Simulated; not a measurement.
# RbScS2, PBE: a self-consistent calculation at fixed positions

Program: an electronic-structure code (development build), plane waves with its own PAW datasets. The cell is strained, with displaced atoms. It was generated, and needn't be a real material.

## Input

Lengths are in Å, energies in eV and positions fractional. Keys for the starting density, mixing and convergence are left out.

```yaml
crystal:
  lattice:
    - [1.905994, 3.313538, 0.014559]
    - [-1.914625, 3.318522, 0.01091]
    - [0.010074, -2.181688, 7.544994]
  atoms:
    - { symbol: Rb, position: [0.003821, 0.040957, 0.039212] }
    - { symbol: Sc, position: [0.47206, 0.537002, 0.514168] }
    - { symbol: S, position: [0.204209, 0.255364, 0.688223] }
    - { symbol: S, position: [0.771581, 0.744308, 0.301696] }
kpoints:
  mp_grid: { grid: [6, 6, 3], shift: [0.5, 0.5, 0.0] }
magnetization:
  spin_polarized: false
scf:
  occupations: { method: fermi_dirac, width: 0.0363 }
  lower_state_search: "off"
hamiltonian:
  pseudopotentials: { kind: paw }
  xc: pbe
basis:
  ecutwfc: 420
```

## Result

- Free energy: -7213.8500 eV per cell, -1803.4625 eV per atom (its zero depends on the PAW datasets)
- Energy extrapolated to zero smearing: -7213.8500 eV per cell
- Valence electrons: 32
- k-points at the start of the run: 54
- Spin: not polarised

Electrons near each atom are the smooth valence density's integral over a sphere (radii in Å: Rb 1.40, Sc 1.40, S 1.32). The spheres may overlap, only waves up to 11 Å⁻¹ are summed, and the values aren't ionic charges.

| Atom | Electrons |
|---|---|
| Rb 1 | 7.54 |
| Sc 2 | 9.47 |
| S 3 | 5.40 |
| S 4 | 5.40 |

Long-wave Fourier components of the smooth valence density, as its integral over the cell times exp(-iG·r), in electrons:

| h k l | d, Å | Re | Im |
|---|---|---|---|
| 0 0 1 | 7.553 | -6.03 | -1.16 |
| 0 0 2 | 3.777 | 6.31 | -4.16 |
| 0 1 0 | 3.280 | -2.22 | 0.38 |
| 1 1 -1 | 3.277 | -0.91 | -0.34 |
| 1 0 0 | 3.275 | -0.62 | -1.17 |
| 1 1 0 | 3.189 | 5.04 | -2.08 |
| 0 1 -1 | 3.179 | 5.51 | -0.83 |
| 1 0 -1 | 3.170 | 4.84 | 2.45 |
| 0 1 1 | 2.863 | 13.9 | -3.59 |
| 1 0 1 | 2.863 | 13.9 | -0.05 |
| 1 1 -2 | 2.852 | 14.0 | 1.56 |
| 1 1 1 | 2.686 | -0.36 | -0.69 |
| 0 1 -2 | 2.672 | 0.68 | 0.94 |
| 1 0 -2 | 2.664 | -0.11 | -0.39 |

This state isn't known to be the ground state.
